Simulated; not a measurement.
# Te2, a composed functional: a self-consistent calculation at fixed positions

Program: an electronic-structure code (development build), plane waves with its own PAW datasets. The system is an isolated atom, molecule or cluster in a periodic box.

## Input

Lengths are in Å, energies in eV and positions fractional. Keys for the starting density, mixing and convergence are left out.

```yaml
crystal:
  lattice:
    - [12.697855, 0.0, 0.0]
    - [0.0, 11.324365, 0.0]
    - [0.0, 0.0, 14.059907]
  atoms:
    - { symbol: Te, position: [0.308514, 0.88961, 0.739465] }
    - { symbol: Te, position: [0.431887, 0.810543, 0.519034] }
kpoints:
  mp_grid: { grid: [1, 1, 1], shift: [0.0, 0.0, 0.0] }
magnetization:
  spin_polarized: false
scf:
  occupations: { method: fermi_dirac }
  lower_state_search: "off"
hamiltonian:
  pseudopotentials: { kind: paw }
  xc: { exchange: slater, correlation: none }
basis:
  ecutwfc: 420
```

## Result

- Free energy: -13378.2133 eV per cell, -6689.1067 eV per atom (its zero depends on the PAW datasets)
- Energy extrapolated to zero smearing: -13378.0634 eV per cell
- Valence electrons: 32
- k-points at the start of the run: 1
- Spin: not polarised

Electrons near each atom are the smooth valence density's integral over a sphere (radii in Å: Te 1.40). The spheres may overlap, only waves up to 11 Å⁻¹ are summed, and the values aren't ionic charges.

| Atom | Electrons |
|---|---|
| Te 1 | 13.74 |
| Te 2 | 13.74 |

Long-wave Fourier components of the smooth valence density, as its integral over the cell times exp(-iG·r), in electrons:

| h k l | d, Å | Re | Im |
|---|---|---|---|
| 0 0 1 | 14.060 | -16.5 | 17.4 |
| 1 0 0 | 12.698 | -19.5 | -20.8 |
| 0 1 0 | 11.324 | 17.4 | 23.9 |
| 1 0 1 | 9.424 | 28.5 | 0.10 |
| 1 0 -1 | 9.424 | -0.81 | 14.2 |
| 0 1 1 | 8.819 | -17.4 | -2.27 |
| 0 1 -1 | 8.819 | 4.87 | -26.3 |
| 1 1 0 | 8.452 | 5.39 | -28.5 |
| 1 -1 0 | 8.452 | -23.5 | 2.98 |
| 1 1 1 | 7.244 | 14.2 | 19.7 |
| 1 1 -1 | 7.244 | -16.2 | 10.4 |
| 1 -1 1 | 7.244 | 16.8 | -22.9 |
| 1 -1 -1 | 7.244 | 5.42 | 4.43 |
| 0 0 2 | 7.030 | -0.29 | -5.39 |

This state isn't known to be the ground state.
